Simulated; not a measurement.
# ReGa3, PBE: a self-consistent calculation at fixed positions

Program: an electronic-structure code (development build), plane waves with its own PAW datasets. The cell is a known structure type with other elements put in, at an estimated volume. It was generated, and needn't be a real material.

## Input

Lengths are in Å, energies in eV and positions fractional. Keys for the starting density, mixing and convergence are left out.

```yaml
crystal:
  lattice:
    - [3.954159, 0.0, 0.0]
    - [0.0, 3.954159, 0.0]
    - [0.0, 0.0, 3.954159]
  atoms:
    - { symbol: Re, position: [0.0, 0.0, 0.0] }
    - { symbol: Ga, position: [0.0, 0.5, 0.5] }
    - { symbol: Ga, position: [0.5, 0.0, 0.5] }
    - { symbol: Ga, position: [0.5, 0.5, 0.0] }
kpoints:
  mp_grid: { grid: [5, 5, 5], shift: [0.5, 0.5, 0.5] }
magnetization:
  spin_polarized: false
scf:
  occupations: { method: cold, width: 0.0444 }
  lower_state_search: "off"
hamiltonian:
  pseudopotentials: { kind: paw }
  xc: pbe
basis:
  ecutwfc: 420
```

## Result

- Free energy: -22215.6083 eV per cell, -5553.9021 eV per atom (its zero depends on the PAW datasets)
- Energy extrapolated to zero smearing: -22215.6092 eV per cell
- Valence electrons: 54
- k-points at the start of the run: 10
- Spin: not polarised

Electrons near each atom are the smooth valence density's integral over a sphere (radii in Å: Re 1.40, Ga 1.40). The spheres may overlap, only waves up to 11 Å⁻¹ are summed, and the values aren't ionic charges.

| Atom | Electrons |
|---|---|
| Re 1 | 13.57 |
| Ga 2 | 12.13 |
| Ga 3 | 12.13 |
| Ga 4 | 12.13 |

Long-wave Fourier components of the smooth valence density, as its integral over the cell times exp(-iG·r), in electrons:

| h k l | d, Å | Re | Im |
|---|---|---|---|
| 0 0 1 | 3.954 | 0.20 | 0.00 |
| 0 1 0 | 3.954 | 0.20 | 0.00 |
| 1 0 0 | 3.954 | 0.20 | 0.00 |
| 0 1 1 | 2.796 | -1.12 | 0.00 |
| 0 1 -1 | 2.796 | -1.12 | 0.00 |
| 1 0 1 | 2.796 | -1.12 | 0.00 |
| 1 0 -1 | 2.796 | -1.12 | 0.00 |
| 1 1 0 | 2.796 | -1.12 | 0.00 |
| 1 -1 0 | 2.796 | -1.12 | 0.00 |
| 1 1 1 | 2.283 | 28.6 | 0.00 |
| 1 1 -1 | 2.283 | 28.6 | 0.00 |
| 1 -1 1 | 2.283 | 28.6 | 0.00 |
| 1 -1 -1 | 2.283 | 28.6 | 0.00 |
| 0 0 2 | 1.977 | 25.0 | 0.00 |

This state isn't known to be the ground state.
